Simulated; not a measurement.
# HgO2Rb2, r2SCAN: a self-consistent calculation at fixed positions

Program: an electronic-structure code (development build), plane waves with its own PAW datasets. The cell is a known structure type with other elements put in, at an estimated volume, with no exact symmetry. It was generated, and needn't be a real material.

## Input

Lengths are in Å, energies in eV and positions fractional. Keys for the starting density, mixing and convergence are left out.

```yaml
crystal:
  lattice:
    - [0.0098444, 3.99508572, 0.03436025]
    - [4.03004475, 0.0098444, -0.02481474]
    - [2.06262838, 1.9433628, -7.03116393]
  atoms:
    - { symbol: Hg, position: [0.056605, 0.01248, 0.98586] }
    - { symbol: O, position: [0.197383, 0.095134, 0.721206] }
    - { symbol: O, position: [0.771321, 0.85873, 0.270673] }
    - { symbol: Rb, position: [0.306019, 0.314627, 0.363422] }
    - { symbol: Rb, position: [0.697568, 0.639886, 0.674885] }
kpoints:
  mp_grid: { grid: [5, 5, 3], shift: [0.0, 0.0, 0.0] }
magnetization:
  spin_polarized: false
scf:
  occupations: { method: fermi_dirac, width: 0.1209 }
  lower_state_search: "off"
hamiltonian:
  pseudopotentials: { kind: paw }
  xc: r2scan
basis:
  ecutwfc: 500
```

## Result

- Free energy: -21520.9328 eV per cell, -4304.1866 eV per atom (its zero depends on the PAW datasets)
- Energy extrapolated to zero smearing: -21520.9328 eV per cell
- Valence electrons: 50
- k-points at the start of the run: 38
- Spin: not polarised

Electrons near each atom are the smooth valence density's integral over a sphere (radii in Å: Hg 1.40, O 0.95, Rb 1.40). The spheres may overlap, only waves up to 11 Å⁻¹ are summed, and the values aren't ionic charges.

| Atom | Electrons |
|---|---|
| Hg 1 | 18.90 |
| O 2 | 5.71 |
| O 3 | 5.56 |
| Rb 4 | 7.53 |
| Rb 5 | 7.51 |

Long-wave Fourier components of the smooth valence density, as the integral over the cell of the density times exp(-iG·r), in electrons:

| h k l | d, Å | Re | Im |
|---|---|---|---|
| 0 0 1 | 7.035 | 7.78 | 2.48 |
| 0 1 1 | 3.887 | 16.0 | 1.03 |
| 0 1 0 | 3.861 | 16.7 | -0.89 |
| 1 0 0 | 3.860 | 12.6 | -4.87 |
| 1 0 1 | 3.826 | 17.3 | -1.85 |
| 0 0 2 | 3.517 | 0.37 | 2.86 |
| 0 1 2 | 3.075 | 12.9 | -1.24 |
| 1 0 -1 | 3.067 | 10.5 | -5.23 |
| 0 1 -1 | 3.038 | 13.5 | -0.74 |
| 1 0 2 | 3.016 | 15.8 | -5.00 |
| 1 1 1 | 2.844 | 26.8 | -1.79 |
| 1 -1 0 | 2.830 | 26.0 | -4.75 |
| 1 -1 -1 | 2.644 | -0.30 | -3.42 |
| 1 1 0 | 2.640 | 1.74 | -6.23 |

This state isn't known to be the ground state.
